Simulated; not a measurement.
# Ir2Si2Gd2, PBE: a self-consistent calculation at fixed positions

Program: an electronic-structure code (development build), plane waves with its own PAW datasets. The cell is a slab in vacuum. It was generated, and needn't be a real material.

## Input

Lengths are in Å, energies in eV and positions fractional. Keys for the starting density, mixing and convergence are left out.

```yaml
crystal:
  lattice:
    - [6.708501, 0.0, 0.0]
    - [-0.069135, 4.356798, 0.0]
    - [0.0, 0.0, 19.39962472]
  atoms:
    - { symbol: Ir, position: [0.007141, 0.71862, 0.4462218] }
    - { symbol: Ir, position: [0.999224, 0.294969, 0.5618472] }
    - { symbol: Si, position: [0.159806, 0.242023, 0.43815281] }
    - { symbol: Si, position: [0.827023, 0.734611, 0.54059162] }
    - { symbol: Gd, position: [0.649423, 0.196728, 0.44573707] }
    - { symbol: Gd, position: [0.306202, 0.770965, 0.55454447] }
kpoints:
  mp_grid: { grid: [3, 4, 1], shift: [0.0, 0.0, 0.0] }
magnetization:
  spin_polarized: false
scf:
  occupations: { method: fermi_dirac }
  lower_state_search: "off"
hamiltonian:
  pseudopotentials: { kind: paw }
  xc: pbe
efield:
  axis: 3
  dipole_correction: true
basis:
  ecutwfc: 420
```

## Result

- Free energy: -43792.3899 eV per cell, -7298.7316 eV per atom (its zero depends on the PAW datasets)
- Energy extrapolated to zero smearing: -43791.4621 eV per cell
- Valence electrons: 78
- k-points at the start of the run: 7
- Spin: not polarised

Electrons near each atom are the smooth valence density's integral over a sphere (radii in Å: Ir 1.40, Si 1.40, Gd 1.40). The spheres may overlap, only waves up to 11 Å⁻¹ are summed, and the values aren't ionic charges.

| Atom | Electrons |
|---|---|
| Ir 1 | 16.18 |
| Ir 2 | 15.95 |
| Si 3 | 3.40 |
| Si 4 | 3.82 |
| Gd 5 | 15.79 |
| Gd 6 | 15.85 |

Long-wave Fourier components of the smooth valence density, as its integral over the cell times exp(-iG·r), in electrons:

| h k l | d, Å | Re | Im |
|---|---|---|---|
| 0 0 1 | 19.400 | -72.0 | 0.34 |
| 0 0 2 | 9.700 | 55.9 | -0.52 |
| 1 0 0 | 6.708 | 19.1 | -2.55 |
| 0 0 3 | 6.466 | -33.7 | 0.41 |
| 1 0 1 | 6.339 | -10.4 | 3.95 |
| 1 0 -1 | 6.339 | -24.4 | 0.56 |
| 1 0 2 | 5.517 | -0.02 | -4.43 |
| 1 0 -2 | 5.517 | 25.7 | 1.47 |
| 0 0 4 | 4.850 | 10.6 | 0.02 |
| 1 0 3 | 4.655 | 10.0 | 3.94 |
| 1 0 -3 | 4.655 | -23.5 | -2.97 |
| 0 1 0 | 4.357 | -0.21 | 0.95 |
| 0 1 1 | 4.251 | -0.80 | -2.69 |
| 0 1 -1 | 4.251 | 1.04 | 0.32 |

This state isn't known to be the ground state.
